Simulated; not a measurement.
# B3BrO6, PBE: a self-consistent calculation at fixed positions

Program: an electronic-structure code (development build), plane waves with its own PAW datasets. The cell is a crystal's, with a point defect. It was generated, and needn't be a real material.

## Input

Lengths are in Å, energies in eV and positions fractional. Keys for the starting density, mixing and convergence are left out.

```yaml
crystal:
  lattice:
    - [2.376709, 4.315182, 0.036235]
    - [-2.408085, 4.333297, 0.14008]
    - [-2.510592, 1.561204, 5.149137]
  atoms:
    - { symbol: B, position: [0.029129, 0.979095, 0.008003] }
    - { symbol: Br, position: [0.514941, 0.992272, 0.492823] }
    - { symbol: B, position: [0.771301, 0.469791, 0.302776] }
    - { symbol: B, position: [0.249381, 0.539122, 0.699504] }
    - { symbol: O, position: [0.071279, 0.288279, 0.305598] }
    - { symbol: O, position: [0.639259, 0.793225, 0.28791] }
    - { symbol: O, position: [0.58616, 0.339612, 0.284045] }
    - { symbol: O, position: [0.909474, 0.72316, 0.689166] }
    - { symbol: O, position: [0.378722, 0.201328, 0.702943] }
    - { symbol: O, position: [0.431523, 0.641131, 0.71226] }
kpoints:
  mp_grid: { grid: [5, 5, 4], shift: [0.5, 0.0, 0.0] }
magnetization:
  spin_polarized: false
scf:
  occupations: { method: fermi_dirac }
  lower_state_search: "off"
hamiltonian:
  pseudopotentials: { kind: paw }
  xc: pbe
basis:
  ecutwfc: 420
```

## Result

- Free energy: -6641.6044 eV per cell, -664.1604 eV per atom (its zero depends on the PAW datasets)
- Energy extrapolated to zero smearing: -6641.6043 eV per cell
- Valence electrons: 52
- k-points at the start of the run: 51
- Spin: not polarised

Electrons near each atom are the smooth valence density's integral over a sphere (radii in Å: B 1.15, Br 1.40, O 0.95). The spheres may overlap, only waves up to 11 Å⁻¹ are summed, and the values aren't ionic charges.

| Atom | Electrons |
|---|---|
| B 1 | 1.72 |
| Br 2 | 8.32 |
| B 3 | 5.98 |
| B 4 | 5.48 |
| O 5 | 6.06 |
| O 6 | 5.98 |
| O 7 | 5.90 |
| O 8 | 6.00 |
| O 9 | 5.86 |
| O 10 | 6.01 |

Long-wave Fourier components of the smooth valence density, as its integral over the cell times exp(-iG·r), in electrons:

| h k l | d, Å | Re | Im |
|---|---|---|---|
| 0 0 1 | 5.061 | -13.1 | -0.47 |
| 1 1 0 | 4.111 | -8.42 | 0.24 |
| 0 1 1 | 4.105 | -8.49 | -0.10 |
| 1 0 0 | 4.006 | -8.98 | 1.46 |
| 1 1 1 | 3.825 | -2.55 | 0.07 |
| 1 0 -1 | 3.685 | -4.63 | 0.35 |
| 0 1 0 | 3.583 | -3.27 | 0.12 |
| 0 1 2 | 2.900 | 13.6 | 0.42 |
| 1 1 -1 | 2.794 | 13.2 | -0.67 |
| 1 0 1 | 2.783 | 11.4 | -1.41 |
| 1 1 2 | 2.535 | 7.84 | 0.08 |
| 0 0 2 | 2.530 | -18.9 | -0.63 |
| 1 0 -2 | 2.477 | 7.68 | -1.52 |
| 1 2 1 | 2.474 | -3.80 | -0.71 |

This state isn't known to be the ground state.
